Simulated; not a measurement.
# Na5ReO6, PBEsol with spin-orbit coupling: a self-consistent calculation at fixed positions

Program: an electronic-structure code (development build), plane waves with its own PAW datasets. The cell is strained, with displaced atoms. It was generated, and needn't be a real material.

## Input

Lengths are in Å, energies in eV and positions fractional. Keys for the starting density, mixing and convergence are left out.

```yaml
crystal:
  lattice:
    - [2.87786, 4.434584, -0.004078]
    - [2.870773, -4.429968, -0.016881]
    - [2.051258, -0.006044, -5.364288]
  atoms:
    - { symbol: Na, position: [0.679496, 0.32888, 0.001162] }
    - { symbol: Na, position: [0.354873, 0.692795, 0.98113] }
    - { symbol: Na, position: [0.837473, 0.204527, 0.493121] }
    - { symbol: Na, position: [0.167198, 0.834287, 0.492394] }
    - { symbol: Na, position: [0.506878, 0.504112, 0.517243] }
    - { symbol: Re, position: [0.001196, 0.98784, 0.019064] }
    - { symbol: O, position: [0.667226, 0.906063, 0.211341] }
    - { symbol: O, position: [0.092889, 0.351454, 0.785175] }
    - { symbol: O, position: [0.339452, 0.088769, 0.797081] }
    - { symbol: O, position: [0.917868, 0.652152, 0.203478] }
    - { symbol: O, position: [0.793575, 0.784863, 0.803728] }
    - { symbol: O, position: [0.207305, 0.185027, 0.193687] }
kpoints:
  mp_grid: { grid: [4, 4, 4], shift: [0.5, 0.5, 0.5] }
magnetization:
  noncollinear: true
  spin_orbit: true
scf:
  occupations: { method: methfessel_paxton, width: 0.013 }
hamiltonian:
  pseudopotentials: { kind: paw_fr }
  xc: pbesol
basis:
  ecutwfc: 420
```

## Result

- Free energy: -21510.9901 eV per cell, -1792.5825 eV per atom (its zero depends on the PAW datasets)
- Energy extrapolated to zero smearing: -21510.9901 eV per cell
- Valence electrons: 96
- k-points at the start of the run: 32
- Spin: spinor wavefunctions, with every site's spin moment under 0.01 μB

Electrons near each atom are the smooth valence density's integral over a sphere (radii in Å: Na 1.40, Re 1.40, O 0.95). The spheres may overlap, only waves up to 11 Å⁻¹ are summed, and the values aren't ionic charges.

| Atom | Electrons |
|---|---|
| Na 1 | 8.71 |
| Na 2 | 8.70 |
| Na 3 | 8.40 |
| Na 4 | 8.51 |
| Na 5 | 8.67 |
| Re 6 | 16.19 |
| O 7 | 5.90 |
| O 8 | 5.74 |
| O 9 | 5.84 |
| O 10 | 5.93 |
| O 11 | 5.70 |
| O 12 | 5.82 |

Long-wave Fourier components of the smooth valence density, as the integral over the cell of the density times exp(-iG·r), in electrons:

| h k l | d, Å | Re | Im |
|---|---|---|---|
| 0 0 1 | 5.357 | 13.6 | -0.08 |
| 1 0 0 | 4.593 | 9.78 | 0.81 |
| 0 1 0 | 4.583 | 9.02 | 1.27 |
| 1 -1 0 | 4.432 | 11.2 | -2.63 |
| 0 1 1 | 4.180 | 11.0 | -1.74 |
| 1 0 1 | 4.179 | 9.17 | -2.60 |
| 1 -1 -1 | 3.420 | 6.64 | 0.03 |
| 1 -1 1 | 3.410 | 3.98 | -0.80 |
| 1 0 -1 | 3.054 | -2.14 | 3.05 |
| 0 1 -1 | 3.047 | 2.33 | 4.74 |
| 1 1 1 | 2.842 | -3.10 | -0.45 |
| 0 1 2 | 2.706 | -4.16 | -0.29 |
| 1 0 2 | 2.703 | -1.73 | -0.45 |
| 1 1 0 | 2.681 | 16.0 | -4.15 |

This state isn't known to be the ground state.
